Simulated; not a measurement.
# Bi6Mg6Ba3, r2SCAN: a self-consistent calculation at fixed positions

Program: an electronic-structure code (development build), plane waves with its own PAW datasets. The cell is a slab in vacuum. It was generated, and needn't be a real material.

## Input

Lengths are in Å, energies in eV and positions fractional. Keys for the starting density, mixing and convergence are left out.

```yaml
crystal:
  lattice:
    - [8.281527, 0.0, 0.0]
    - [-0.002781, -4.898412, 0.0]
    - [0.0, 0.0, 21.183273]
  atoms:
    - { symbol: Bi, position: [0.265547, 0.664281, 0.083729] }
    - { symbol: Bi, position: [0.26758, 0.051692, 0.297133] }
    - { symbol: Bi, position: [0.224104, 0.545469, 0.502442] }
    - { symbol: Bi, position: [0.724007, 0.075772, 0.153406] }
    - { symbol: Bi, position: [0.768663, 0.577375, 0.356167] }
    - { symbol: Bi, position: [0.709984, 0.086047, 0.569984] }
    - { symbol: Mg, position: [0.615006, 0.562356, 0.11299] }
    - { symbol: Mg, position: [0.636107, 0.047531, 0.291914] }
    - { symbol: Mg, position: [0.614533, 0.507446, 0.504528] }
    - { symbol: Mg, position: [0.404742, 0.099718, 0.184519] }
    - { symbol: Mg, position: [0.386593, 0.612736, 0.363215] }
    - { symbol: Mg, position: [0.386347, 0.06071, 0.56214] }
    - { symbol: Ba, position: [0.012447, 0.083788, 0.032488] }
    - { symbol: Ba, position: [0.006131, 0.645307, 0.230699] }
    - { symbol: Ba, position: [0.014617, 0.091211, 0.439336] }
kpoints:
  mp_grid: { grid: [2, 4, 1], shift: [0.0, 0.0, 0.0] }
magnetization:
  spin_polarized: false
scf:
  occupations: { method: fermi_dirac }
  lower_state_search: "off"
hamiltonian:
  pseudopotentials: { kind: paw }
  xc: r2scan
basis:
  ecutwfc: 500
```

## Result

- Free energy: -103924.0826 eV per cell, -6928.2722 eV per atom (its zero depends on the PAW datasets)
- Energy extrapolated to zero smearing: -103924.0277 eV per cell
- Valence electrons: 180
- k-points at the start of the run: 6
- Spin: not polarised

Electrons near each atom are the smooth valence density's integral over a sphere (radii in Å: Bi 1.40, Mg 1.40, Ba 1.40). The spheres may overlap, only waves up to 11 Å⁻¹ are summed, and the values aren't ionic charges.

| Atom | Electrons |
|---|---|
| Bi 1 | 12.96 |
| Bi 2 | 13.11 |
| Bi 3 | 12.99 |
| Bi 4 | 13.12 |
| Bi 5 | 12.99 |
| Bi 6 | 12.98 |
| Mg 7 | 8.87 |
| Mg 8 | 8.80 |
| Mg 9 | 8.82 |
| Mg 10 | 8.91 |
| Mg 11 | 8.74 |
| Mg 12 | 8.81 |
| Ba 13 | 7.36 |
| Ba 14 | 7.36 |
| Ba 15 | 7.37 |

Long-wave Fourier components of the smooth valence density, as the integral over the cell of the density times exp(-iG·r), in electrons:

| h k l | d, Å | Re | Im |
|---|---|---|---|
| 0 0 1 | 21.183 | -35.5 | -82.6 |
| 0 0 2 | 10.592 | 17.8 | -24.6 |
| 1 0 0 | 8.281 | -21.8 | -0.23 |
| 1 0 1 | 7.713 | 9.50 | 5.25 |
| 1 0 -1 | 7.713 | 11.2 | -11.2 |
| 0 0 3 | 7.061 | -18.7 | 1.13 |
| 1 0 2 | 6.524 | 10.1 | 6.09 |
| 1 0 -2 | 6.524 | -1.34 | -21.8 |
| 1 0 3 | 5.373 | 6.32 | -13.3 |
| 1 0 -3 | 5.373 | 15.3 | 7.45 |
| 0 0 4 | 5.296 | -4.98 | -40.7 |
| 0 1 0 | 4.898 | 10.7 | 0.77 |
| 0 1 1 | 4.772 | 13.2 | 1.61 |
| 0 1 -1 | 4.772 | -1.33 | 10.7 |

This state isn't known to be the ground state.
